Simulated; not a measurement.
# Ce2Rh4, PBE: a self-consistent calculation at fixed positions

Program: an electronic-structure code (development build), plane waves with its own PAW datasets. The cell is a known structure type with other elements put in, at an estimated volume. It was generated, and needn't be a real material.

## Input

Lengths are in Å, energies in eV and positions fractional. Keys for the starting density, mixing and convergence are left out.

```yaml
crystal:
  lattice:
    - [0.0, 3.762895, 3.762895]
    - [3.762895, 0.0, 3.762895]
    - [3.762895, 3.762895, 0.0]
  atoms:
    - { symbol: Ce, position: [0.0, 0.0, 0.0] }
    - { symbol: Ce, position: [0.25, 0.25, 0.25] }
    - { symbol: Rh, position: [0.625, 0.625, 0.625] }
    - { symbol: Rh, position: [0.125, 0.625, 0.625] }
    - { symbol: Rh, position: [0.625, 0.625, 0.125] }
    - { symbol: Rh, position: [0.625, 0.125, 0.625] }
kpoints:
  mp_grid: { grid: [4, 4, 4], shift: [0.0, 0.0, 0.0] }
magnetization:
  spin_polarized: false
scf:
  occupations: { method: fermi_dirac }
  lower_state_search: "off"
hamiltonian:
  pseudopotentials: { kind: paw }
  xc: pbe
basis:
  ecutwfc: 420
```

## Result

- Free energy: -38767.0958 eV per cell, -6461.1826 eV per atom (its zero depends on the PAW datasets)
- Energy extrapolated to zero smearing: -38766.9476 eV per cell
- Valence electrons: 92
- k-points at the start of the run: 8
- Spin: not polarised

Electrons near each atom are the smooth valence density's integral over a sphere (radii in Å: Ce 1.40, Rh 1.40). The spheres may overlap, only waves up to 11 Å⁻¹ are summed, and the values aren't ionic charges.

| Atom | Electrons |
|---|---|
| Ce 1 | 9.49 |
| Ce 2 | 9.49 |
| Rh 3 | 16.42 |
| Rh 4 | 16.42 |
| Rh 5 | 16.42 |
| Rh 6 | 16.42 |

Long-wave Fourier components of the smooth valence density, as its integral over the cell times exp(-iG·r), in electrons:

| h k l | d, Å | Re | Im |
|---|---|---|---|
| 0 0 1 | 4.345 | -11.8 | 11.8 |
| 0 1 0 | 4.345 | -11.8 | 11.8 |
| 1 0 0 | 4.345 | -11.8 | 11.8 |
| 1 1 1 | 4.345 | -11.8 | -11.8 |
| 1 1 2 | 2.661 | 7.10 | 0.00 |
| 1 -1 0 | 2.661 | 7.10 | 0.00 |
| 0 1 -1 | 2.661 | 7.10 | 0.00 |
| 1 0 -1 | 2.661 | 7.10 | 0.00 |
| 1 2 1 | 2.661 | 7.10 | 0.00 |
| 2 1 1 | 2.661 | 7.10 | 0.00 |
| 1 -1 1 | 2.269 | 13.7 | -13.7 |
| 1 -1 -1 | 2.269 | 13.7 | 13.7 |
| 0 1 2 | 2.269 | 13.7 | 13.7 |
| 0 2 1 | 2.269 | 13.7 | 13.7 |

This state isn't known to be the ground state.
